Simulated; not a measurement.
# B2GdCo2, r2SCAN: a self-consistent calculation at fixed positions

Program: an electronic-structure code (development build), plane waves with its own PAW datasets. The cell is strained, with displaced atoms. It was generated, and needn't be a real material.

## Input

Lengths are in Å, energies in eV and positions fractional. Keys for the starting density, mixing and convergence are left out.

```yaml
crystal:
  lattice:
    - [0.026311, 3.665835, -0.079444]
    - [3.691541, 0.026311, -0.103203]
    - [1.999821, 1.954531, -4.938134]
  atoms:
    - { symbol: B, position: [0.454096, 0.331831, 0.175275] }
    - { symbol: B, position: [0.615868, 0.64696, 0.746637] }
    - { symbol: Gd, position: [0.89502, 0.021696, 0.992179] }
    - { symbol: Co, position: [0.7634, 0.326333, 0.488701] }
    - { symbol: Co, position: [0.261892, 0.777103, 0.472464] }
kpoints:
  mp_grid: { grid: [5, 5, 4], shift: [0.5, 0.5, 0.0] }
magnetization:
  spin_polarized: false
scf:
  occupations: { method: fermi_dirac, width: 0.0195 }
  lower_state_search: standard
hamiltonian:
  pseudopotentials: { kind: paw }
  xc: r2scan
basis:
  ecutwfc: 500
```

## Result

- Free energy: -19913.0900 eV per cell, -3982.6180 eV per atom (its zero depends on the PAW datasets)
- Energy extrapolated to zero smearing: -19913.0872 eV per cell
- Valence electrons: 58
- k-points at the start of the run: 51
- Spin: not polarised

Electrons near each atom are the smooth valence density's integral over a sphere (radii in Å: B 1.15, Gd 1.40, Co 1.39). The spheres may overlap, only waves up to 11 Å⁻¹ are summed, and the values aren't ionic charges.

| Atom | Electrons |
|---|---|
| B 1 | 2.80 |
| B 2 | 2.69 |
| Gd 3 | 16.11 |
| Co 4 | 16.77 |
| Co 5 | 16.92 |

Long-wave Fourier components of the smooth valence density, as its integral over the cell times exp(-iG·r), in electrons:

| h k l | d, Å | Re | Im |
|---|---|---|---|
| 0 0 1 | 4.838 | -14.6 | -2.73 |
| 0 1 1 | 3.512 | 14.2 | -3.19 |
| 1 0 1 | 3.476 | 5.20 | 7.67 |
| 0 1 0 | 3.382 | 5.84 | -0.45 |
| 1 0 0 | 3.377 | 6.46 | 7.79 |
| 1 1 1 | 2.615 | -12.0 | 11.6 |
| 1 -1 0 | 2.583 | -14.1 | 0.32 |
| 0 1 2 | 2.498 | 3.14 | 0.27 |
| 1 0 2 | 2.474 | 9.77 | 6.70 |
| 0 0 2 | 2.419 | 28.3 | 5.34 |
| 1 1 2 | 2.372 | 28.1 | 1.59 |
| 1 0 -1 | 2.370 | 8.19 | 4.35 |
| 0 1 -1 | 2.362 | 11.2 | -2.69 |
| 1 -1 -1 | 2.287 | 27.3 | 7.40 |

This state isn't known to be the ground state.
